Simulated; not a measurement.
# CH3Br, a composed functional: a self-consistent calculation at fixed positions

Program: an electronic-structure code (development build), plane waves with its own PAW datasets. The system is an isolated atom, molecule or cluster in a periodic box.

## Input

Lengths are in Å, energies in eV and positions fractional. Keys for the starting density, mixing and convergence are left out.

```yaml
crystal:
  lattice:
    - [11.689425, 0.0, 0.0]
    - [0.0, 12.423885, 0.0]
    - [0.0, 0.0, 11.906868]
  atoms:
    - { symbol: C, position: [0.515135694, 0.559101762, 0.495189046] }
    - { symbol: H, position: [0.539238677, 0.587132605, 0.577303443] }
    - { symbol: Br, position: [0.539793152, 0.405106141, 0.488426832] }
    - { symbol: H, position: [0.430559429, 0.575398548, 0.478547519] }
    - { symbol: H, position: [0.569440571, 0.594893859, 0.422696557] }
kpoints:
  mp_grid: { grid: [1, 1, 1], shift: [0, 0, 0] }
magnetization:
  spin_polarized: false
scf:
  occupations: { method: fermi_dirac, width: 0.0215 }
hamiltonian:
  pseudopotentials: { kind: paw }
  xc:
    exchange: pbe
    correlation: pbe
    exx: { coeff: 0.271, omega: 0.224 }
basis:
  ecutwfc: 420
```

## Result

- Free energy: -3084.5464 eV per cell, -616.9093 eV per atom (its zero depends on the PAW datasets)
- Valence electrons: 14
- k-points at the start of the run: 1
- Spin: not polarised

Electrons near each atom are the smooth valence density's integral over a sphere (radii in Å: C 1.06, H 0.66, Br 1.40). The spheres may overlap, only waves up to 11 Å⁻¹ are summed, and the values aren't ionic charges.

| Atom | Electrons |
|---|---|
| C 1 | 4.43 |
| H 2 | 0.89 |
| Br 3 | 6.20 |
| H 4 | 0.96 |
| H 5 | 0.79 |

Long-wave Fourier components of the smooth valence density, as its integral over the cell times exp(-iG·r), in electrons:

| h k l | d, Å | Re | Im |
|---|---|---|---|
| 0 1 0 | 12.424 | -11.6 | -1.01 |
| 0 0 1 | 11.907 | -13.1 | -0.73 |
| 1 0 0 | 11.689 | -12.9 | 2.25 |
| 0 1 1 | 8.596 | 10.8 | 1.54 |
| 0 1 -1 | 8.596 | 11.0 | 0.36 |
| 1 1 0 | 8.514 | 11.3 | -0.97 |
| 1 -1 0 | 8.514 | 10.1 | -2.66 |
| 1 0 1 | 8.341 | 12.3 | -1.43 |
| 1 0 -1 | 8.341 | 12.0 | -2.72 |
| 1 1 1 | 6.925 | -10.6 | 0.32 |
| 1 1 -1 | 6.925 | -10.7 | 1.42 |
| 1 -1 1 | 6.925 | -9.75 | 1.98 |
| 1 -1 -1 | 6.925 | -9.25 | 2.95 |
| 0 2 0 | 6.212 | 5.94 | 0.82 |

This state isn't known to be the ground state.
